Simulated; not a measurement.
# Na5SeCoO2, PBEsol: a self-consistent calculation at fixed positions

Program: an electronic-structure code (development build), plane waves with its own PAW datasets. The cell is a known structure type with other elements put in, at an estimated volume. It was generated, and needn't be a real material.

## Input

Lengths are in Å, energies in eV and positions fractional. Keys for the starting density, mixing and convergence are left out.

```yaml
crystal:
  lattice:
    - [4.698283, 0.0, 0.0]
    - [0.0, 4.698283, 0.0]
    - [0.0, 0.0, 8.231729]
  atoms:
    - { symbol: Na, position: [0.0, 0.0, 0.5] }
    - { symbol: Se, position: [0.5, 0.5, 0.5] }
    - { symbol: Na, position: [0.0, 0.5, 0.2558] }
    - { symbol: Na, position: [0.5, 0.0, 0.2558] }
    - { symbol: Na, position: [0.0, 0.5, 0.7442] }
    - { symbol: Na, position: [0.5, 0.0, 0.7442] }
    - { symbol: Co, position: [0.0, 0.0, 0.0] }
    - { symbol: O, position: [0.0, 0.0, 0.2187] }
    - { symbol: O, position: [0.0, 0.0, 0.7813] }
kpoints:
  mp_grid: { grid: [4, 4, 3], shift: [0.0, 0.0, 0.5] }
magnetization:
  spin_polarized: false
scf:
  occupations: { method: fermi_dirac }
  lower_state_search: "off"
hamiltonian:
  pseudopotentials: { kind: paw }
  xc: pbesol
basis:
  ecutwfc: 420
```

## Result

- Free energy: -19021.8303 eV per cell, -2113.5367 eV per atom (its zero depends on the PAW datasets)
- Energy extrapolated to zero smearing: -19021.6622 eV per cell
- Valence electrons: 90
- k-points at the start of the run: 12
- Spin: not polarised

Electrons near each atom are the smooth valence density's integral over a sphere (radii in Å: Na 1.40, Se 1.40, Co 1.39, O 0.95). The spheres may overlap, only waves up to 11 Å⁻¹ are summed, and the values aren't ionic charges.

| Atom | Electrons |
|---|---|
| Na 1 | 8.35 |
| Se 2 | 14.97 |
| Na 3 | 8.35 |
| Na 4 | 8.35 |
| Na 5 | 8.35 |
| Na 6 | 8.35 |
| Co 7 | 17.10 |
| O 8 | 5.62 |
| O 9 | 5.62 |

Long-wave Fourier components of the smooth valence density, as its integral over the cell times exp(-iG·r), in electrons:

| h k l | d, Å | Re | Im |
|---|---|---|---|
| 0 0 1 | 8.232 | -6.36 | 0.00 |
| 0 1 0 | 4.698 | 19.9 | 0.00 |
| 1 0 0 | 4.698 | 19.9 | 0.00 |
| 0 0 2 | 4.116 | -4.60 | 0.00 |
| 0 1 1 | 4.080 | 21.9 | 0.00 |
| 0 1 -1 | 4.080 | 21.9 | 0.00 |
| 1 0 1 | 4.080 | 21.9 | 0.00 |
| 1 0 -1 | 4.080 | 21.9 | 0.00 |
| 1 1 0 | 3.322 | 13.6 | 0.00 |
| 1 -1 0 | 3.322 | 13.6 | 0.00 |
| 0 1 2 | 3.096 | -0.27 | 0.00 |
| 0 1 -2 | 3.096 | -0.27 | 0.00 |
| 1 0 2 | 3.096 | -0.27 | 0.00 |
| 1 0 -2 | 3.096 | -0.27 | 0.00 |

This state isn't known to be the ground state.
